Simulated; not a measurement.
# Ru3Sb4, PBE: a self-consistent calculation at fixed positions

Program: an electronic-structure code (development build), plane waves with its own PAW datasets. The cell is a crystal's, with a point defect. It was generated, and needn't be a real material.

## Input

Lengths are in Å, energies in eV and positions fractional. Keys for the starting density, mixing and convergence are left out.

```yaml
crystal:
  lattice:
    - [5.708633, -0.021883, -0.017891]
    - [-0.013592, 3.566726, 0.016059]
    - [-0.019748, 0.02854, 6.344194]
  atoms:
    - { symbol: Ru, position: [0.500383, 0.747786, 0.714675] }
    - { symbol: Ru, position: [0.48611, 0.233386, 0.299455] }
    - { symbol: Ru, position: [0.015883, 0.697378, 0.806437] }
    - { symbol: Sb, position: [0.215544, 0.221054, 0.582554] }
    - { symbol: Sb, position: [0.309497, 0.736014, 0.076908] }
    - { symbol: Sb, position: [0.702168, 0.252625, 0.927447] }
    - { symbol: Sb, position: [0.816821, 0.778582, 0.423597] }
kpoints:
  mp_grid: { grid: [3, 5, 3], shift: [0.0, 0.5, 0.0] }
magnetization:
  spin_polarized: false
scf:
  occupations: { method: fermi_dirac }
  lower_state_search: "off"
hamiltonian:
  pseudopotentials: { kind: paw }
  xc: pbe
basis:
  ecutwfc: 420
```

## Result

- Free energy: -43572.4257 eV per cell, -6224.6322 eV per atom (its zero depends on the PAW datasets)
- Energy extrapolated to zero smearing: -43572.3650 eV per cell
- Valence electrons: 108
- k-points at the start of the run: 23
- Spin: not polarised

Electrons near each atom are the smooth valence density's integral over a sphere (radii in Å: Ru 1.40, Sb 1.40). The spheres may overlap, only waves up to 11 Å⁻¹ are summed, and the values aren't ionic charges.

| Atom | Electrons |
|---|---|
| Ru 1 | 15.74 |
| Ru 2 | 15.66 |
| Ru 3 | 15.66 |
| Sb 4 | 13.65 |
| Sb 5 | 13.59 |
| Sb 6 | 13.49 |
| Sb 7 | 13.27 |

Long-wave Fourier components of the smooth valence density, as its integral over the cell times exp(-iG·r), in electrons:

| h k l | d, Å | Re | Im |
|---|---|---|---|
| 0 0 1 | 6.344 | -2.13 | 13.7 |
| 1 0 0 | 5.708 | -14.3 | -3.07 |
| 1 0 -1 | 4.256 | -2.60 | -10.0 |
| 1 0 1 | 4.230 | -1.25 | 11.4 |
| 0 1 0 | 3.567 | -0.05 | 10.5 |
| 0 0 2 | 3.172 | -4.39 | 7.51 |
| 0 1 1 | 3.121 | -16.6 | -0.02 |
| 0 1 -1 | 3.097 | 6.18 | 7.62 |
| 1 -1 0 | 3.035 | -3.03 | -9.55 |
| 1 1 0 | 3.014 | -2.51 | 10.9 |
| 2 0 0 | 2.854 | 0.91 | 3.46 |
| 1 0 -2 | 2.780 | 33.0 | -4.24 |
| 1 0 2 | 2.765 | -16.3 | 8.17 |
| 1 -1 -1 | 2.750 | -21.2 | 3.30 |

This state isn't known to be the ground state.
